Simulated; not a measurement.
# O3VCu, PBE +U: a self-consistent calculation at fixed positions

Program: an electronic-structure code (development build), plane waves with its own PAW datasets. The cell is disordered. It was generated, and needn't be a real material.

## Input

Lengths are in Å, energies in eV and positions fractional. Keys for the starting density, mixing and convergence are left out.

```yaml
crystal:
  lattice:
    - [4.364098, 0.483947, 1.075997]
    - [0.139682, 5.295315, 0.643149]
    - [-0.148958, 0.25592, 4.789073]
  atoms:
    - { symbol: O, position: [0.603068, 0.905369, 0.776449] }
    - { symbol: V, position: [0.026971, 0.430053, 0.789364] }
    - { symbol: O, position: [0.565294, 0.65012, 0.454321] }
    - { symbol: O, position: [0.611605, 0.238626, 0.378796] }
    - { symbol: Cu, position: [0.084941, 0.869288, 0.200541] }
kpoints:
  mp_grid: { grid: [4, 4, 4], shift: [0.0, 0.5, 0.0] }
magnetization:
  spin_polarized: true
scf:
  occupations: { method: fermi_dirac }
hamiltonian:
  pseudopotentials: { kind: paw }
  xc: pbe
  hubbard: { projectors: atomic, sites: [{ species: Cu, l: d, u_eff: 2.75 }] }
basis:
  ecutwfc: 420
```

## Result

- Free energy: -11224.3965 eV per cell, -2244.8793 eV per atom (its zero depends on the PAW datasets)
- Energy extrapolated to zero smearing: -11224.3113 eV per cell
- Valence electrons: 50
- k-points at the start of the run: 32
- Spin: collinear
- Total spin moment of the cell: about 1.9 μB

Electrons near each atom are the smooth valence density's integral over a sphere (radii in Å: O 0.95, V 1.40, Cu 1.40). The spheres may overlap, only waves up to 11 Å⁻¹ are summed, and the values aren't ionic charges. The spin moments are the program's own, from other spheres that don't overlap.

| Atom | Electrons | Spin moment, μB |
|---|---|---|
| O 1 | 5.17 | -0.90 |
| V 2 | 11.26 | 2.93 |
| O 3 | 5.20 | 0.06 |
| O 4 | 5.18 | -0.71 |
| Cu 5 | 17.79 | 0.02 |

Eigenvalues of the Hubbard occupation matrices (spin up; spin down):

- Cu 5 3d: 0.98 0.99 0.99 0.99 1.00; 0.98 0.99 0.99 1.00 1.00

Long-wave Fourier components of the smooth valence density, as the integral over the cell of the density times exp(-iG·r), in electrons:

| h k l | d, Å | Re | Im |
|---|---|---|---|
| 0 1 0 | 5.213 | 3.74 | 10.1 |
| 0 0 1 | 4.639 | -0.46 | -5.92 |
| 1 0 0 | 4.380 | 11.1 | -1.43 |
| 0 1 1 | 3.742 | 14.3 | -11.0 |
| 1 1 0 | 3.588 | 5.17 | 1.41 |
| 1 0 1 | 3.540 | 6.32 | -10.3 |
| 1 1 1 | 3.270 | 6.03 | -26.2 |
| 0 1 -1 | 3.242 | -5.14 | 15.8 |
| 1 -1 0 | 3.160 | -4.58 | -6.37 |
| 1 0 -1 | 2.919 | 17.0 | -1.72 |
| 1 -1 1 | 2.676 | -24.3 | -11.5 |
| 0 2 0 | 2.606 | 0.17 | 18.6 |
| 1 -1 -1 | 2.552 | 19.4 | 6.68 |
| 1 1 -1 | 2.542 | -7.20 | 26.6 |

This state isn't known to be the ground state.
